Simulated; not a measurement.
# Tl2Pt2, r2SCAN +U with spin-orbit coupling: a self-consistent calculation at fixed positions

Program: an electronic-structure code (development build), plane waves with its own PAW datasets. The cell is a known structure type with other elements put in, at an estimated volume. It was generated, and needn't be a real material.

## Input

Lengths are in Å, energies in eV and positions fractional. Keys for the starting density, mixing and convergence are left out.

```yaml
crystal:
  lattice:
    - [4.605382, 0.0, 0.0]
    - [-2.302691, 3.98838, 0.0]
    - [0.0, 0.0, 5.759329]
  atoms:
    - { symbol: Tl, position: [0.3333, 0.6667, 0.25] }
    - { symbol: Tl, position: [0.6666, 0.3333, 0.75] }
    - { symbol: Pt, position: [0.0, 0.0, 0.0] }
    - { symbol: Pt, position: [0.0, 0.0, 0.5] }
kpoints:
  mp_grid: { grid: [5, 5, 3], shift: [0.0, 0.0, 0.0] }
magnetization:
  noncollinear: true
  spin_orbit: true
scf:
  occupations: { method: fermi_dirac }
hamiltonian:
  pseudopotentials: { kind: paw_fr }
  xc: r2scan
  hubbard:
    projectors: all-electron-ortho-atomic
    sites: [{ species: Pt, l: d, u_eff: 2.0 }]
basis:
  ecutwfc: 500
```

## Result

- Free energy: -47873.4275 eV per cell, -11968.3569 eV per atom (its zero depends on the PAW datasets)
- Energy extrapolated to zero smearing: -47873.4116 eV per cell
- Valence electrons: 62
- k-points at the start of the run: 18
- Spin: spinor wavefunctions, with every site's spin moment under 0.01 μB

Electrons near each atom are the smooth valence density's integral over a sphere (radii in Å: Tl 1.40, Pt 1.40). The spheres may overlap, only waves up to 11 Å⁻¹ are summed, and the values aren't ionic charges.

| Atom | Electrons |
|---|---|
| Tl 1 | 11.18 |
| Tl 2 | 11.18 |
| Pt 3 | 16.84 |
| Pt 4 | 16.84 |

Eigenvalues of the Hubbard occupation matrices (spin and orbital together):

- Pt 3 5d: 0.86 0.86 0.90 0.90 0.91 0.91 0.97 0.97 0.97 0.97
- Pt 4 5d: 0.86 0.86 0.90 0.90 0.91 0.91 0.97 0.97 0.97 0.97

Long-wave Fourier components of the smooth valence density, as the integral over the cell of the density times exp(-iG·r), in electrons:

| h k l | d, Å | Re | Im |
|---|---|---|---|
| 0 1 0 | 3.988 | 18.1 | 0.00 |
| 1 0 0 | 3.988 | 18.1 | 0.00 |
| 1 -1 0 | 3.988 | 18.1 | 0.00 |
| 0 1 1 | 3.279 | 13.0 | 0.00 |
| 0 1 -1 | 3.279 | -13.0 | 0.00 |
| 1 0 1 | 3.279 | -13.0 | 0.00 |
| 1 0 -1 | 3.279 | 13.0 | 0.00 |
| 1 -1 1 | 3.279 | 13.0 | 0.00 |
| 1 -1 -1 | 3.279 | -13.0 | 0.00 |
| 0 0 2 | 2.880 | 7.71 | 0.00 |
| 0 1 2 | 2.335 | 21.4 | 0.00 |
| 0 1 -2 | 2.335 | 21.4 | 0.00 |
| 1 0 2 | 2.335 | 21.4 | 0.00 |
| 1 0 -2 | 2.335 | 21.4 | 0.00 |

This state isn't known to be the ground state.
